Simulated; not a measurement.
# Lu4Ba3O9, PBE: a self-consistent calculation at fixed positions

Program: an electronic-structure code (development build), plane waves with its own PAW datasets. The cell matches entry 2002320 of the Crystallography Open Database, at 0.972 times its volume per atom.

## Input

Lengths are in Å, energies in eV and positions fractional. Keys for the starting density, mixing and convergence are left out.

```yaml
crystal:
  lattice:
    - [2.986571, 5.17289, 0.0]
    - [-2.986571, 5.17289, 0.0]
    - [0.0, -3.448593, 8.173201]
  atoms:
    - { symbol: Lu, position: [0.4373, 0.4373, 0.3119] }
    - { symbol: Ba, position: [0.0, 0.0, 0.0] }
    - { symbol: Lu, position: [0.868, 0.868, 0.604] }
    - { symbol: Ba, position: [0.1747, 0.1747, 0.5241] }
    - { symbol: Lu, position: [0.7331, 0.7331, 0.1993] }
    - { symbol: Lu, position: [0.3178, 0.3178, 0.9534] }
    - { symbol: Ba, position: [0.5868, 0.5868, 0.7604] }
    - { symbol: O, position: [0.146, 0.032, 0.771] }
    - { symbol: O, position: [0.593, 0.146, 0.771] }
    - { symbol: O, position: [0.032, 0.593, 0.771] }
    - { symbol: O, position: [0.112, 0.592, 0.417] }
    - { symbol: O, position: [0.713, 0.112, 0.417] }
    - { symbol: O, position: [0.592, 0.713, 0.417] }
    - { symbol: O, position: [0.056, 0.476, 0.108] }
    - { symbol: O, position: [0.576, 0.056, 0.108] }
    - { symbol: O, position: [0.476, 0.576, 0.108] }
kpoints:
  mp_grid: { grid: [4, 4, 3], shift: [0.5, 0.5, 0.0] }
magnetization:
  spin_polarized: false
scf:
  occupations: { method: fermi_dirac }
  lower_state_search: "off"
hamiltonian:
  pseudopotentials: { kind: paw }
  xc: pbe
basis:
  ecutwfc: 420
```

## Result

- Free energy: -81911.3634 eV per cell, -5119.4602 eV per atom (its zero depends on the PAW datasets)
- Energy extrapolated to zero smearing: -81911.3634 eV per cell
- Valence electrons: 184
- k-points at the start of the run: 24
- Spin: not polarised

Electrons near each atom are the smooth valence density's integral over a sphere (radii in Å: Lu 1.40, Ba 1.40, O 0.95). The spheres may overlap, only waves up to 11 Å⁻¹ are summed, and the values aren't ionic charges.

| Atom | Electrons |
|---|---|
| Lu 1 | 23.40 |
| Ba 2 | 7.48 |
| Lu 3 | 23.25 |
| Ba 4 | 7.44 |
| Lu 5 | 23.60 |
| Lu 6 | 23.45 |
| Ba 7 | 7.40 |
| O 8 | 5.70 |
| O 9 | 5.70 |
| O 10 | 5.70 |
| O 11 | 5.71 |
| O 12 | 5.71 |
| O 13 | 5.71 |
| O 14 | 5.80 |
| O 15 | 5.80 |
| O 16 | 5.80 |

Long-wave Fourier components of the smooth valence density, as its integral over the cell times exp(-iG·r), in electrons:

| h k l | d, Å | Re | Im |
|---|---|---|---|
| 0 0 1 | 8.173 | 3.64 | -15.6 |
| 1 1 -1 | 5.061 | -15.2 | -9.10 |
| 0 1 0 | 5.061 | -15.2 | 9.10 |
| 1 0 0 | 5.061 | -15.2 | 9.10 |
| 1 1 0 | 4.766 | -22.7 | 49.6 |
| 0 1 -1 | 4.766 | -22.7 | -49.6 |
| 1 0 -1 | 4.766 | -22.7 | -49.6 |
| 0 0 2 | 4.087 | -7.12 | -4.57 |
| 1 1 -2 | 3.953 | -0.92 | -9.01 |
| 0 1 1 | 3.953 | -0.92 | 9.01 |
| 1 0 1 | 3.953 | -0.92 | 9.01 |
| 1 0 -2 | 3.559 | -18.4 | 1.94 |
| 1 1 1 | 3.559 | -18.4 | -1.94 |
| 0 1 -2 | 3.559 | -18.4 | 1.94 |

This state isn't known to be the ground state.
